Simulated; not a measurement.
# Sb4N6Na2, r2SCAN: a self-consistent calculation at fixed positions

Program: an electronic-structure code (development build), plane waves with its own PAW datasets. The cell is a known structure type with other elements put in, at an estimated volume. It was generated, and needn't be a real material.

## Input

Lengths are in Å, energies in eV and positions fractional. Keys for the starting density, mixing and convergence are left out.

```yaml
crystal:
  lattice:
    - [5.271092, 3.063112, 0.0]
    - [5.271092, -3.063112, 0.0]
    - [0.0, 0.0, -5.431429]
  atoms:
    - { symbol: Sb, position: [0.019, 0.323, 0.0] }
    - { symbol: Sb, position: [0.981, 0.677, 0.5] }
    - { symbol: Sb, position: [0.677, 0.981, 0.0] }
    - { symbol: Sb, position: [0.323, 0.019, 0.5] }
    - { symbol: "N", position: [0.077, 0.373, 0.627] }
    - { symbol: "N", position: [0.923, 0.627, 0.127] }
    - { symbol: "N", position: [0.627, 0.923, 0.627] }
    - { symbol: "N", position: [0.373, 0.077, 0.127] }
    - { symbol: "N", position: [0.195, 0.805, 0.524] }
    - { symbol: "N", position: [0.805, 0.195, 0.024] }
    - { symbol: Na, position: [0.343, 0.657, 0.025] }
    - { symbol: Na, position: [0.657, 0.343, 0.525] }
kpoints:
  mp_grid: { grid: [4, 4, 4], shift: [0.5, 0.5, 0.5] }
magnetization:
  spin_polarized: false
scf:
  occupations: { method: fermi_dirac, width: 0.0674 }
  lower_state_search: "off"
hamiltonian:
  pseudopotentials: { kind: paw }
  xc: r2scan
basis:
  ecutwfc: 500
```

## Result

- Free energy: -31269.0843 eV per cell, -2605.7570 eV per atom (its zero depends on the PAW datasets)
- Energy extrapolated to zero smearing: -31269.0591 eV per cell
- Valence electrons: 108
- k-points at the start of the run: 12
- Spin: not polarised

Electrons near each atom are the smooth valence density's integral over a sphere (radii in Å: Sb 1.40, N 1.02, Na 1.40). The spheres may overlap, only waves up to 11 Å⁻¹ are summed, and the values aren't ionic charges.

| Atom | Electrons |
|---|---|
| Sb 1 | 14.25 |
| Sb 2 | 14.25 |
| Sb 3 | 14.25 |
| Sb 4 | 14.25 |
| N 5 | 5.25 |
| N 6 | 5.25 |
| N 7 | 5.25 |
| N 8 | 5.25 |
| N 9 | 5.22 |
| N 10 | 5.22 |
| Na 11 | 8.23 |
| Na 12 | 8.23 |

Long-wave Fourier components of the smooth valence density, as its integral over the cell times exp(-iG·r), in electrons:

| h k l | d, Å | Re | Im |
|---|---|---|---|
| 0 1 0 | 5.297 | 9.54 | 0.00 |
| 1 0 0 | 5.297 | 9.54 | 0.00 |
| 1 1 0 | 5.271 | -18.8 | 0.00 |
| 0 1 1 | 3.792 | 2.18 | -10.4 |
| 0 1 -1 | 3.792 | -2.18 | -10.4 |
| 1 0 1 | 3.792 | -2.18 | 10.4 |
| 1 0 -1 | 3.792 | 2.18 | 10.4 |
| 1 -1 0 | 3.063 | -26.9 | 0.00 |
| 1 2 0 | 3.048 | -29.3 | 0.00 |
| 2 1 0 | 3.048 | -29.3 | 0.00 |
| 0 0 2 | 2.716 | 50.3 | -18.9 |
| 1 -1 1 | 2.668 | -6.35 | 37.0 |
| 1 -1 -1 | 2.668 | 6.35 | 37.0 |
| 1 2 1 | 2.658 | -2.56 | 27.0 |

This state isn't known to be the ground state.
